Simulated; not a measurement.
# Ni4CeCl, HSE06: a self-consistent calculation at fixed positions

Program: an electronic-structure code (development build), plane waves with its own PAW datasets. The cell is a known structure type with other elements put in, at an estimated volume. It was generated, and needn't be a real material.

## Input

Lengths are in Å, energies in eV and positions fractional. Keys for the starting density, mixing and convergence are left out.

```yaml
crystal:
  lattice:
    - [0.0, 3.606746, 3.606746]
    - [3.606746, 0.0, 3.606746]
    - [3.606746, 3.606746, 0.0]
  atoms:
    - { symbol: Ni, position: [0.62567, 0.62567, 0.62567] }
    - { symbol: Ni, position: [0.12299, 0.62567, 0.62567] }
    - { symbol: Ni, position: [0.62567, 0.62567, 0.12299] }
    - { symbol: Ni, position: [0.62567, 0.12299, 0.62567] }
    - { symbol: Ce, position: [0.25, 0.25, 0.25] }
    - { symbol: Cl, position: [0.0, 0.0, 0.0] }
kpoints:
  mp_grid: { grid: [3, 3, 3], shift: [0, 0, 0] }
magnetization:
  spin_polarized: false
scf:
  occupations: { method: fermi_dirac, width: 0.0581 }
hamiltonian:
  pseudopotentials: { kind: paw }
  xc: hse06
basis:
  ecutwfc: 420
```

## Result

The hybrid ran on the mesh above. Its free energy and density were then corrected to a 4×4×4 mesh, by adding the change that a PBE run showed between the two meshes.

- Free energy: -31009.9659 eV per cell, -5168.3277 eV per atom (its zero depends on the PAW datasets)
- Valence electrons: 91
- k-points at the start of the run: 4
- Spin: not polarised

Electrons near each atom are the smooth valence density's integral over a sphere (radii in Å: Ni 1.38, Ce 1.40, Cl 1.28). The spheres may overlap, only waves up to 11 Å⁻¹ are summed, and the values aren't ionic charges.

| Atom | Electrons |
|---|---|
| Ni 1 | 17.64 |
| Ni 2 | 17.64 |
| Ni 3 | 17.64 |
| Ni 4 | 17.64 |
| Ce 5 | 9.17 |
| Cl 6 | 6.22 |

Long-wave Fourier components of the smooth valence density, as its integral over the cell times exp(-iG·r), in electrons:

| h k l | d, Å | Re | Im |
|---|---|---|---|
| 0 0 1 | 4.165 | -16.8 | 15.3 |
| 0 1 0 | 4.165 | -16.8 | 15.3 |
| 1 0 0 | 4.165 | -16.8 | 15.3 |
| 1 1 1 | 4.165 | -16.8 | -15.3 |
| 0 1 1 | 3.607 | -2.00 | 0.00 |
| 1 0 1 | 3.607 | -2.00 | 0.00 |
| 1 1 0 | 3.607 | -2.00 | 0.00 |
| 1 2 1 | 2.550 | 5.85 | 0.00 |
| 2 1 1 | 2.550 | 5.85 | 0.00 |
| 0 1 -1 | 2.550 | 5.85 | 0.00 |
| 1 0 -1 | 2.550 | 5.85 | 0.00 |
| 1 1 2 | 2.550 | 5.85 | 0.00 |
| 1 -1 0 | 2.550 | 5.85 | 0.00 |
| 0 1 2 | 2.175 | 17.8 | 17.8 |

This state isn't known to be the ground state.
